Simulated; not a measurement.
# Ba2PdNbO6, BLYP +U: a self-consistent calculation at fixed positions

Program: an electronic-structure code (development build), plane waves with its own PAW datasets. The cell is a known structure type with other elements put in, then strained and with its atoms displaced. It was generated, and needn't be a real material.

## Input

Lengths are in Å, energies in eV and positions fractional. Keys for the starting density, mixing and convergence are left out.

```yaml
crystal:
  lattice:
    - [1.582052, 2.863106, 4.681675]
    - [1.618837, -2.88873, 4.684399]
    - [3.360612, -0.018993, -4.739708]
  atoms:
    - { symbol: Ba, position: [0.251513, 0.256521, 0.757807] }
    - { symbol: Ba, position: [0.745842, 0.750595, 0.24438] }
    - { symbol: Pd, position: [0.999541, 0.996514, 7.5e-05], spin: 1.0 }
    - { symbol: Nb, position: [0.496083, 0.493515, 0.499971], spin: 1.0 }
    - { symbol: O, position: [0.275658, 0.284637, 0.354282] }
    - { symbol: O, position: [0.717072, 0.719478, 0.642335] }
    - { symbol: O, position: [0.266596, 0.763045, 0.728178] }
    - { symbol: O, position: [0.244675, 0.731219, 0.271333] }
    - { symbol: O, position: [0.733574, 0.237455, 0.269327] }
    - { symbol: O, position: [0.75367, 0.271545, 0.725204] }
kpoints:
  mp_grid: { grid: [4, 4, 4], shift: [0.0, 0.0, 0.0] }
magnetization:
  spin_polarized: true
scf:
  occupations: { method: fermi_dirac }
hamiltonian:
  pseudopotentials: { kind: paw }
  xc: blyp
  hubbard:
    projectors: all-electron-ortho-atomic
    sites:
      - { species: Nb, l: d, u_eff: 2.87 }
      - { species: Pd, l: d, u_eff: 3.39 }
    double_counting: amf
basis:
  ecutwfc: 420
```

## Result

- Free energy: -26911.4068 eV per cell, -2691.1407 eV per atom (its zero depends on the PAW datasets)
- Energy extrapolated to zero smearing: -26911.3792 eV per cell
- Valence electrons: 87
- k-points at the start of the run: 36
- Spin: collinear
- Total spin moment of the cell: about 0.9 μB

Electrons near each atom are the smooth valence density's integral over a sphere (radii in Å: Ba 1.40, Pd 1.40, Nb 1.40, O 0.95). The spheres may overlap, only waves up to 11 Å⁻¹ are summed, and the values aren't ionic charges. The spin moments are the program's own, from other spheres that don't overlap.

| Atom | Electrons | Spin moment, μB |
|---|---|---|
| Ba 1 | 7.45 | 0.00 |
| Ba 2 | 7.45 | 0.00 |
| Pd 3 | 16.97 | 0.59 |
| Nb 4 | 13.39 | 0.02 |
| O 5 | 5.86 | 0.06 |
| O 6 | 5.79 | 0.08 |
| O 7 | 5.75 | 0.01 |
| O 8 | 5.75 | 0.03 |
| O 9 | 5.74 | 0.01 |
| O 10 | 5.79 | 0.02 |

Long-wave Fourier components of the smooth valence density, as its integral over the cell times exp(-iG·r), in electrons:

| h k l | d, Å | Re | Im |
|---|---|---|---|
| 0 0 1 | 4.713 | -4.02 | -0.11 |
| 1 1 -1 | 4.701 | 1.54 | -0.13 |
| 0 1 0 | 4.700 | 2.25 | 0.01 |
| 1 0 0 | 4.651 | 2.17 | -0.21 |
| 1 0 -1 | 4.101 | 21.1 | 0.23 |
| 0 1 -1 | 4.074 | 21.2 | 0.71 |
| 1 1 0 | 4.014 | 22.5 | 0.90 |
| 1 1 -2 | 2.905 | 13.3 | 1.00 |
| 0 1 1 | 2.883 | 18.2 | 0.30 |
| 1 -1 0 | 2.876 | 15.0 | 0.06 |
| 1 2 -1 | 2.868 | 15.0 | 1.23 |
| 2 1 -1 | 2.855 | 15.1 | 0.71 |
| 1 0 1 | 2.851 | 17.8 | -0.08 |
| 1 0 -2 | 2.479 | -2.73 | -0.13 |

This state isn't known to be the ground state.
